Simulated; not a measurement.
# B2Sn5Ru6, a composed functional: a self-consistent calculation at fixed positions

Program: an electronic-structure code (development build), plane waves with its own PAW datasets. The cell is a known structure type with other elements put in, then strained and with its atoms displaced. It was generated, and needn't be a real material.

## Input

Lengths are in Å, energies in eV and positions fractional. Keys for the starting density, mixing and convergence are left out.

```yaml
crystal:
  lattice:
    - [3.370685, 5.895535, -0.251099]
    - [-3.3308, 5.872508, -0.090261]
    - [-0.136894, -0.167745, 5.782258]
  atoms:
    - { symbol: B, position: [0.009433, 0.993638, 0.528829] }
    - { symbol: Sn, position: [0.006099, 0.578364, 0.988569] }
    - { symbol: Sn, position: [0.596456, 0.428026, 0.988383] }
    - { symbol: Sn, position: [0.396252, 0.004861, 0.001832] }
    - { symbol: B, position: [0.989492, 0.003453, 0.971412] }
    - { symbol: Sn, position: [0.342637, 0.336944, 0.51284] }
    - { symbol: Sn, position: [0.661572, 0.652875, 0.506611] }
    - { symbol: Ru, position: [0.244391, 0.770725, 0.263921] }
    - { symbol: Ru, position: [0.726318, 0.024587, 0.758897] }
    - { symbol: Ru, position: [0.039936, 0.233168, 0.273253] }
    - { symbol: Ru, position: [0.264861, 0.721084, 0.741186] }
    - { symbol: Ru, position: [0.763044, 0.994523, 0.247577] }
    - { symbol: Ru, position: [0.999646, 0.261954, 0.752689] }
kpoints:
  mp_grid: { grid: [3, 3, 3], shift: [0.0, 0.0, 0.0] }
magnetization:
  spin_polarized: false
scf:
  occupations: { method: fermi_dirac }
  lower_state_search: "off"
hamiltonian:
  pseudopotentials: { kind: paw }
  xc:
    exchange: { pbe: { weight: 1.0, kappa: 0.855, mu: 0.1274 } }
    correlation: pbe
basis:
  ecutwfc: 420
```

## Result

- Free energy: -64894.7707 eV per cell, -4991.9054 eV per atom (its zero depends on the PAW datasets)
- Energy extrapolated to zero smearing: -64894.5705 eV per cell
- Valence electrons: 172
- k-points at the start of the run: 14
- Spin: not polarised

Electrons near each atom are the smooth valence density's integral over a sphere (radii in Å: B 1.15, Sn 1.40, Ru 1.40). The spheres may overlap, only waves up to 11 Å⁻¹ are summed, and the values aren't ionic charges.

| Atom | Electrons |
|---|---|
| B 1 | 2.98 |
| Sn 2 | 12.34 |
| Sn 3 | 12.38 |
| Sn 4 | 12.38 |
| B 5 | 2.99 |
| Sn 6 | 12.26 |
| Sn 7 | 12.16 |
| Ru 8 | 15.20 |
| Ru 9 | 15.28 |
| Ru 10 | 15.14 |
| Ru 11 | 15.36 |
| Ru 12 | 15.07 |
| Ru 13 | 15.38 |

Long-wave Fourier components of the smooth valence density, as its integral over the cell times exp(-iG·r), in electrons:

| h k l | d, Å | Re | Im |
|---|---|---|---|
| 1 1 0 | 5.877 | 12.4 | -2.74 |
| 1 0 0 | 5.830 | 10.4 | -4.26 |
| 0 1 0 | 5.806 | 10.0 | -2.21 |
| 0 0 1 | 5.770 | 8.89 | 4.04 |
| 1 0 -1 | 4.252 | 6.21 | 6.01 |
| 1 1 -1 | 4.241 | 2.58 | -0.41 |
| 0 1 1 | 4.119 | 6.67 | -7.51 |
| 0 1 -1 | 4.067 | 0.98 | 7.44 |
| 1 1 1 | 4.003 | -2.76 | 1.18 |
| 1 0 1 | 3.965 | 0.00 | -1.25 |
| 2 1 0 | 3.389 | -17.4 | -22.2 |
| 1 2 0 | 3.374 | -10.4 | 29.5 |
| 1 -1 0 | 3.348 | -9.43 | 24.1 |
| 2 1 -1 | 3.021 | -29.6 | 16.3 |

This state isn't known to be the ground state.
